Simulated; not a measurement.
# C8Ca4, r2SCAN: a self-consistent calculation at fixed positions

Program: an electronic-structure code (development build), plane waves with its own PAW datasets. The cell matches entry 1540818 of the Crystallography Open Database, at 1.000 times its volume per atom.

## Input

Lengths are in Å, energies in eV and positions fractional. Keys for the starting density, mixing and convergence are left out.

```yaml
crystal:
  lattice:
    - [4.22033, 5.91999, 0.0]
    - [4.19967, -5.91999, 0.0]
    - [0.17186, 0.23337, -3.92933]
  atoms:
    - { symbol: C, position: [0.313, 0.061, 0.808] }
    - { symbol: C, position: [0.687, 0.939, 0.192] }
    - { symbol: Ca, position: [0.516, 0.234, 0.283] }
    - { symbol: Ca, position: [0.484, 0.766, 0.717] }
    - { symbol: Ca, position: [0.984, 0.766, 0.217] }
    - { symbol: Ca, position: [0.016, 0.234, 0.783] }
    - { symbol: C, position: [0.19, 0.942, 0.683] }
    - { symbol: C, position: [0.81, 0.058, 0.317] }
    - { symbol: C, position: [0.75, 0.43, 0.683] }
    - { symbol: C, position: [0.25, 0.57, 0.317] }
    - { symbol: C, position: [0.75, 0.57, 0.808] }
    - { symbol: C, position: [0.25, 0.43, 0.192] }
kpoints:
  mp_grid: { grid: [3, 3, 5], shift: [0.0, 0.0, 0.0] }
magnetization:
  spin_polarized: false
scf:
  occupations: { method: fermi_dirac }
  lower_state_search: "off"
hamiltonian:
  pseudopotentials: { kind: paw }
  xc: r2scan
basis:
  ecutwfc: 500
```

## Result

- Free energy: -9297.7186 eV per cell, -774.8099 eV per atom (its zero depends on the PAW datasets)
- Energy extrapolated to zero smearing: -9297.7186 eV per cell
- Valence electrons: 72
- k-points at the start of the run: 23
- Spin: not polarised

Electrons near each atom are the smooth valence density's integral over a sphere (radii in Å: C 1.06, Ca 1.40). The spheres may overlap, only waves up to 11 Å⁻¹ are summed, and the values aren't ionic charges.

| Atom | Electrons |
|---|---|
| C 1 | 4.55 |
| C 2 | 4.55 |
| Ca 3 | 8.41 |
| Ca 4 | 8.41 |
| Ca 5 | 8.39 |
| Ca 6 | 8.39 |
| C 7 | 4.55 |
| C 8 | 4.55 |
| C 9 | 4.60 |
| C 10 | 4.60 |
| C 11 | 4.60 |
| C 12 | 4.60 |

Long-wave Fourier components of the smooth valence density, as its integral over the cell times exp(-iG·r), in electrons:

| h k l | d, Å | Re | Im |
|---|---|---|---|
| 0 1 0 | 6.856 | 3.79 | 0.00 |
| 1 0 0 | 6.851 | -0.14 | 0.00 |
| 1 1 0 | 4.206 | -0.17 | 0.00 |
| 0 0 1 | 3.929 | -0.65 | 0.00 |
| 1 -2 0 | 3.569 | 0.11 | 0.00 |
| 2 -1 0 | 3.567 | 7.46 | 0.00 |
| 1 0 1 | 3.516 | 4.88 | 0.00 |
| 0 2 0 | 3.428 | -9.70 | 0.00 |
| 2 0 0 | 3.425 | 5.37 | 0.00 |
| 0 1 1 | 3.411 | 0.05 | 0.00 |
| 0 1 -1 | 3.408 | -0.10 | 0.00 |
| 1 -1 1 | 3.365 | -1.25 | 0.00 |
| 1 0 -1 | 3.310 | 1.63 | 0.00 |
| 1 -1 -1 | 3.186 | 7.14 | 0.00 |

This state isn't known to be the ground state.
